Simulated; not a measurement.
# H6Er2O6, PBE: a self-consistent calculation at fixed positions

Program: an electronic-structure code (development build), plane waves with its own PAW datasets. The cell is strained, with displaced atoms. It was generated, and needn't be a real material.

## Input

Lengths are in Å, energies in eV and positions fractional. Keys for the starting density, mixing and convergence are left out.

```yaml
crystal:
  lattice:
    - [6.516844, 0.040227, 0.040171]
    - [-3.223584, 5.546399, -0.091099]
    - [0.022695, -0.046326, 3.604534]
  atoms:
    - { symbol: H, position: [0.224426, 0.151237, 0.276437] }
    - { symbol: H, position: [0.091826, 0.213739, 0.781241] }
    - { symbol: H, position: [0.878236, 0.109726, 0.24191] }
    - { symbol: H, position: [0.755393, 0.85498, 0.71983] }
    - { symbol: H, position: [0.911955, 0.756798, 0.235004] }
    - { symbol: H, position: [0.12644, 0.888895, 0.716752] }
    - { symbol: Er, position: [0.337743, 0.670417, 0.261352] }
    - { symbol: Er, position: [0.664857, 0.346645, 0.731732] }
    - { symbol: O, position: [0.401048, 0.304961, 0.238802] }
    - { symbol: O, position: [0.080203, 0.382534, 0.749044] }
    - { symbol: O, position: [0.707788, 0.086456, 0.237276] }
    - { symbol: O, position: [0.596853, 0.67257, 0.726608] }
    - { symbol: O, position: [0.919496, 0.612503, 0.255983] }
    - { symbol: O, position: [0.332434, 0.934209, 0.746126] }
kpoints:
  mp_grid: { grid: [3, 3, 5], shift: [0.5, 0.0, 0.5] }
magnetization:
  spin_polarized: false
scf:
  occupations: { method: methfessel_paxton, width: 0.2493 }
  lower_state_search: "off"
hamiltonian:
  pseudopotentials: { kind: paw }
  xc: pbe
total_charge: -1
basis:
  ecutwfc: 420
```

## Result

- Free energy: -27670.0342 eV per cell, -1976.4310 eV per atom (its zero depends on the PAW datasets)
- Energy extrapolated to zero smearing: -27669.9269 eV per cell
- Valence electrons: 87
- k-points at the start of the run: 23
- Spin: not polarised

Electrons near each atom are the smooth valence density's integral over a sphere (radii in Å: H 0.66, Er 1.40, O 0.95). The spheres may overlap, only waves up to 11 Å⁻¹ are summed, and the values aren't ionic charges.

| Atom | Electrons |
|---|---|
| H 1 | 0.81 |
| H 2 | 0.75 |
| H 3 | 0.90 |
| H 4 | 0.78 |
| H 5 | 1.11 |
| H 6 | 0.64 |
| Er 7 | 19.94 |
| Er 8 | 19.98 |
| O 9 | 5.75 |
| O 10 | 5.69 |
| O 11 | 5.76 |
| O 12 | 5.75 |
| O 13 | 5.86 |
| O 14 | 5.65 |

Long-wave Fourier components of the smooth valence density, as its integral over the cell times exp(-iG·r), in electrons:

| h k l | d, Å | Re | Im |
|---|---|---|---|
| 1 0 0 | 5.654 | -20.8 | 0.64 |
| 1 -1 0 | 5.592 | -17.6 | -0.79 |
| 0 1 0 | 5.565 | -20.6 | -0.07 |
| 0 0 1 | 3.603 | -3.45 | -0.15 |
| 2 -1 0 | 3.258 | 19.4 | 1.98 |
| 1 1 0 | 3.242 | 19.8 | -2.41 |
| 1 -2 0 | 3.207 | 18.0 | 3.19 |
| 1 -1 1 | 3.062 | 19.1 | 2.03 |
| 0 1 -1 | 3.061 | -16.1 | 0.49 |
| 1 0 -1 | 3.042 | 18.8 | 0.22 |
| 1 0 1 | 3.036 | -15.7 | -1.63 |
| 1 -1 -1 | 2.997 | -17.4 | -0.54 |
| 0 1 1 | 2.990 | 19.6 | -2.28 |
| 2 0 0 | 2.827 | -12.2 | 1.73 |

This state isn't known to be the ground state.
